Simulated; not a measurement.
# Cu6H4ZnNi, PBE: a self-consistent calculation at fixed positions

Program: an electronic-structure code (development build), plane waves with its own PAW datasets. The cell is a stack of two films. It was generated, and needn't be a real material.

## Input

Lengths are in Å, energies in eV and positions fractional. Keys for the starting density, mixing and convergence are left out.

```yaml
crystal:
  lattice:
    - [2.996569, -0.025411, -0.035174]
    - [0.037971, -4.808924, 0.034531]
    - [-0.084931, -0.055798, 7.835889]
  atoms:
    - { symbol: Cu, position: [0.23691, 0.674283, 0.210912] }
    - { symbol: Cu, position: [0.765556, 0.625314, 0.48082] }
    - { symbol: Cu, position: [0.26911, 0.132166, 0.038806] }
    - { symbol: Cu, position: [0.737758, 0.129969, 0.31672] }
    - { symbol: H, position: [0.309412, 0.053721, 0.212733] }
    - { symbol: H, position: [0.789939, 0.020168, 0.492418] }
    - { symbol: H, position: [0.298366, 0.563046, 0.054802] }
    - { symbol: H, position: [0.735642, 0.514723, 0.302579] }
    - { symbol: Zn, position: [0.441511, 0.838379, 0.644601] }
    - { symbol: Ni, position: [0.485596, 0.366198, 0.645189] }
    - { symbol: Cu, position: [0.986654, 0.616089, 0.830377] }
    - { symbol: Cu, position: [0.974409, 0.1199, 0.823694] }
kpoints:
  mp_grid: { grid: [6, 4, 3], shift: [0.0, 0.5, 0.0] }
magnetization:
  spin_polarized: false
scf:
  occupations: { method: fermi_dirac, width: 0.0656 }
  lower_state_search: "off"
hamiltonian:
  pseudopotentials: { kind: paw }
  xc: pbe
basis:
  ecutwfc: 420
```

## Result

- Free energy: -48964.9599 eV per cell, -4080.4133 eV per atom (its zero depends on the PAW datasets)
- Energy extrapolated to zero smearing: -48964.9449 eV per cell
- Valence electrons: 148
- k-points at the start of the run: 36
- Spin: not polarised

Electrons near each atom are the smooth valence density's integral over a sphere (radii in Å: Cu 1.40, H 0.66, Zn 1.40, Ni 1.38). The spheres may overlap, only waves up to 11 Å⁻¹ are summed, and the values aren't ionic charges.

| Atom | Electrons |
|---|---|
| Cu 1 | 18.95 |
| Cu 2 | 19.80 |
| Cu 3 | 19.42 |
| Cu 4 | 18.92 |
| H 5 | 0.84 |
| H 6 | 0.73 |
| H 7 | 0.78 |
| H 8 | 0.75 |
| Zn 9 | 12.44 |
| Ni 10 | 18.27 |
| Cu 11 | 18.82 |
| Cu 12 | 19.55 |

Long-wave Fourier components of the smooth valence density, as its integral over the cell times exp(-iG·r), in electrons:

| h k l | d, Å | Re | Im |
|---|---|---|---|
| 0 0 1 | 7.834 | -4.03 | 11.7 |
| 0 1 0 | 4.808 | -2.27 | -1.28 |
| 0 1 1 | 4.125 | 21.9 | -20.4 |
| 0 1 -1 | 4.071 | 12.6 | -4.17 |
| 0 0 2 | 3.917 | -19.3 | 2.87 |
| 0 1 2 | 3.059 | 2.13 | 5.35 |
| 0 1 -2 | 3.015 | -4.80 | -9.08 |
| 1 0 0 | 2.996 | 6.77 | -0.64 |
| 1 0 -1 | 2.820 | 25.6 | -43.1 |
| 1 0 1 | 2.777 | 20.5 | -25.1 |
| 0 0 3 | 2.611 | -7.19 | 5.22 |
| 1 1 0 | 2.562 | 5.79 | 3.75 |
| 1 -1 0 | 2.524 | -3.35 | -9.83 |
| 1 1 -1 | 2.443 | -14.5 | 7.14 |

This state isn't known to be the ground state.
